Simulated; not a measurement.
# SnSe4Cu2Hg, r2SCAN: a self-consistent calculation at fixed positions

Program: an electronic-structure code (development build), plane waves with its own PAW datasets. The cell is strained, with displaced atoms. It was generated, and needn't be a real material.

## Input

Lengths are in Å, energies in eV and positions fractional. Keys for the starting density, mixing and convergence are left out.

```yaml
crystal:
  lattice:
    - [-0.029765, 6.06904, -0.013454]
    - [5.953316, -0.029765, 0.025272]
    - [2.937023, 3.032815, -5.897818]
  atoms:
    - { symbol: Sn, position: [0.48601, 0.482068, 0.006666] }
    - { symbol: Se, position: [0.404466, 0.383019, 0.704881] }
    - { symbol: Se, position: [0.592876, 0.078372, 0.300877] }
    - { symbol: Se, position: [0.886277, 0.877182, 0.711419] }
    - { symbol: Se, position: [0.138264, 0.640379, 0.268481] }
    - { symbol: Cu, position: [0.737078, 0.248, 0.504708] }
    - { symbol: Cu, position: [0.216375, 0.739366, 0.51771] }
    - { symbol: Hg, position: [0.950315, 0.975259, 0.03313] }
kpoints:
  mp_grid: { grid: [4, 4, 3], shift: [0.5, 0.0, 0.5] }
magnetization:
  spin_polarized: false
scf:
  occupations: { method: fermi_dirac }
  lower_state_search: "off"
hamiltonian:
  pseudopotentials: { kind: paw }
  xc: r2scan
basis:
  ecutwfc: 500
```

## Result

- Free energy: -55043.3922 eV per cell, -6880.4240 eV per atom (its zero depends on the PAW datasets)
- Energy extrapolated to zero smearing: -55043.3764 eV per cell
- Valence electrons: 136
- k-points at the start of the run: 24
- Spin: not polarised

Electrons near each atom are the smooth valence density's integral over a sphere (radii in Å: Sn 1.40, Se 1.40, Cu 1.40, Hg 1.40). The spheres may overlap, only waves up to 11 Å⁻¹ are summed, and the values aren't ionic charges.

| Atom | Electrons |
|---|---|
| Sn 1 | 12.07 |
| Se 2 | 15.03 |
| Se 3 | 15.05 |
| Se 4 | 15.06 |
| Se 5 | 15.04 |
| Cu 6 | 18.45 |
| Cu 7 | 18.65 |
| Hg 8 | 18.56 |

Long-wave Fourier components of the smooth valence density, as the integral over the cell of the density times exp(-iG·r), in electrons:

| h k l | d, Å | Re | Im |
|---|---|---|---|
| 0 0 1 | 5.904 | -19.8 | -1.74 |
| 1 0 1 | 5.407 | 3.45 | 1.26 |
| 1 0 0 | 5.388 | 3.48 | 2.83 |
| 0 1 0 | 5.334 | 7.64 | 5.87 |
| 0 1 1 | 5.298 | 6.85 | -3.64 |
| 1 -1 0 | 4.271 | -7.26 | -2.83 |
| 1 1 1 | 4.229 | -8.23 | -2.40 |
| 1 -1 1 | 3.475 | 55.8 | 45.9 |
| 1 -1 -1 | 3.445 | 48.0 | -34.8 |
| 1 1 0 | 3.443 | 51.5 | 58.9 |
| 1 1 2 | 3.433 | 55.4 | -41.4 |
| 1 0 2 | 3.309 | 3.28 | -2.10 |
| 0 1 -1 | 3.296 | 0.85 | 7.12 |
| 1 0 -1 | 3.296 | 6.44 | 2.82 |

This state isn't known to be the ground state.
